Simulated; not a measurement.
# RbAlF4, r2SCANh: a self-consistent calculation at fixed positions

Program: an electronic-structure code (development build), plane waves with its own PAW datasets. The cell matches entry 1000453 of the Crystallography Open Database, at 0.999 times its volume per atom.

## Input

Lengths are in Å, energies in eV and positions fractional. Keys for the starting density, mixing and convergence are left out.

```yaml
crystal:
  lattice:
    - [3.656742, 0.0, 0.0]
    - [0.0, 3.656742, 0.0]
    - [0.0, 0.0, 6.302898]
  atoms:
    - { symbol: Rb, position: [0.5, 0.5, 0.5] }
    - { symbol: Al, position: [0.0, 0.0, 0.0] }
    - { symbol: F, position: [0.5, 0.0, 0.0] }
    - { symbol: F, position: [0.0, 0.5, 0.0] }
    - { symbol: F, position: [0.0, 0.0, 0.277] }
    - { symbol: F, position: [0.0, 0.0, 0.723] }
kpoints:
  mp_grid: { grid: [3, 3, 2], shift: [0, 0, 0] }
magnetization:
  spin_polarized: false
scf:
  occupations: { method: fermi_dirac }
hamiltonian:
  pseudopotentials: { kind: paw }
  xc: r2scanh
basis:
  ecutwfc: 500
```

## Result

The hybrid ran on the mesh above. Its free energy and density were then corrected to a 5×5×3 mesh, by adding the change that an r2SCAN run showed between the two meshes.

- Free energy: -7066.9154 eV per cell, -1177.8192 eV per atom (its zero depends on the PAW datasets)
- Valence electrons: 40
- k-points at the start of the run: 6
- Spin: not polarised

Electrons near each atom are the smooth valence density's integral over a sphere (radii in Å: Rb 1.40, Al 1.40, F 0.96). The spheres may overlap, only waves up to 11 Å⁻¹ are summed, and the values aren't ionic charges.

| Atom | Electrons |
|---|---|
| Rb 1 | 7.45 |
| Al 2 | 4.79 |
| F 3 | 6.86 |
| F 4 | 6.86 |
| F 5 | 6.82 |
| F 6 | 6.82 |

Long-wave Fourier components of the smooth valence density, as its integral over the cell times exp(-iG·r), in electrons:

| h k l | d, Å | Re | Im |
|---|---|---|---|
| 0 0 1 | 6.303 | 5.74 | 0.00 |
| 0 1 0 | 3.657 | 7.70 | 0.00 |
| 1 0 0 | 3.657 | 7.70 | 0.00 |
| 0 1 1 | 3.163 | 2.97 | 0.00 |
| 0 1 -1 | 3.163 | 2.97 | 0.00 |
| 1 0 1 | 3.163 | 2.97 | 0.00 |
| 1 0 -1 | 3.163 | 2.97 | 0.00 |
| 0 0 2 | 3.151 | 5.42 | 0.00 |
| 1 1 0 | 2.586 | 3.54 | 0.00 |
| 1 -1 0 | 2.586 | 3.54 | 0.00 |
| 1 1 1 | 2.392 | -14.0 | 0.00 |
| 1 1 -1 | 2.392 | -14.0 | 0.00 |
| 1 -1 1 | 2.392 | -14.0 | 0.00 |
| 1 -1 -1 | 2.392 | -14.0 | 0.00 |

This state isn't known to be the ground state.
